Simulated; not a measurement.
# Co2TaGa, a composed functional: a self-consistent calculation at fixed positions

Program: an electronic-structure code (development build), plane waves with its own PAW datasets. The cell is strained, with displaced atoms. It was generated, and needn't be a real material.

## Input

Lengths are in Å, energies in eV and positions fractional. Keys for the starting density, mixing and convergence are left out.

```yaml
crystal:
  lattice:
    - [-0.079697, 2.967081, 2.903152]
    - [2.902788, -0.085571, 2.909026]
    - [2.924667, 2.994835, -0.107451]
  atoms:
    - { symbol: Co, position: [0.260378, 0.271439, 0.229578], spin: 3.0 }
    - { symbol: Co, position: [0.757661, 0.681167, 0.790146], spin: 3.0 }
    - { symbol: Ta, position: [0.506879, 0.525936, 0.482108], spin: 0.0 }
    - { symbol: Ga, position: [0.985521, 0.003917, 0.00304], spin: 0.0 }
kpoints:
  mp_grid: { grid: [5, 5, 5], shift: [0, 0, 0] }
magnetization:
  spin_polarized: true
scf:
  occupations: { method: fermi_dirac, width: 0.0668 }
hamiltonian:
  pseudopotentials: { kind: paw }
  xc:
    exchange: hjs_pbesol
    correlation: pbesol
    exx: { coeff: 0.179, omega: 0.276 }
basis:
  ecutwfc: 420
```

## Result

- Free energy: -23779.4129 eV per cell, -5944.8532 eV per atom (its zero depends on the PAW datasets)
- Energy extrapolated to zero smearing: -23779.4092 eV per cell
- Valence electrons: 60
- k-points at the start of the run: 63
- Spin: collinear
- Total spin moment of the cell: about 2.0 μB

Electrons near each atom are the smooth valence density's integral over a sphere (radii in Å: Co 1.39, Ta 1.40, Ga 1.40). The spheres may overlap, only waves up to 11 Å⁻¹ are summed, and the values aren't ionic charges. The spin moments are the program's own, from other spheres that don't overlap.

| Atom | Electrons | Spin moment, μB |
|---|---|---|
| Co 1 | 17.10 | 1.28 |
| Co 2 | 17.18 | 1.20 |
| Ta 3 | 11.39 | -0.15 |
| Ga 4 | 12.52 | -0.01 |

Long-wave Fourier components of the smooth valence density, as the integral over the cell of the density times exp(-iG·r), in electrons:

| h k l | d, Å | Re | Im |
|---|---|---|---|
| 0 0 1 | 3.499 | 7.36 | -1.38 |
| 0 1 0 | 3.463 | -5.24 | -0.11 |
| 1 0 0 | 3.457 | 1.93 | 1.24 |
| 1 1 1 | 3.334 | 5.05 | 1.23 |
| 1 0 1 | 3.022 | -9.12 | 4.11 |
| 1 1 0 | 2.957 | -8.65 | -2.97 |
| 0 1 1 | 2.952 | -9.48 | -2.91 |
| 0 1 -1 | 2.155 | 28.8 | 2.69 |
| 1 -1 0 | 2.133 | 30.1 | -2.67 |
| 1 0 -1 | 2.127 | 30.7 | 0.32 |
| 1 1 2 | 2.090 | 30.5 | -0.35 |
| 2 1 1 | 2.074 | 30.2 | -0.02 |
| 1 2 1 | 2.054 | 28.3 | 2.48 |
| 1 -1 1 | 1.839 | 11.3 | -2.13 |

This state isn't known to be the ground state.
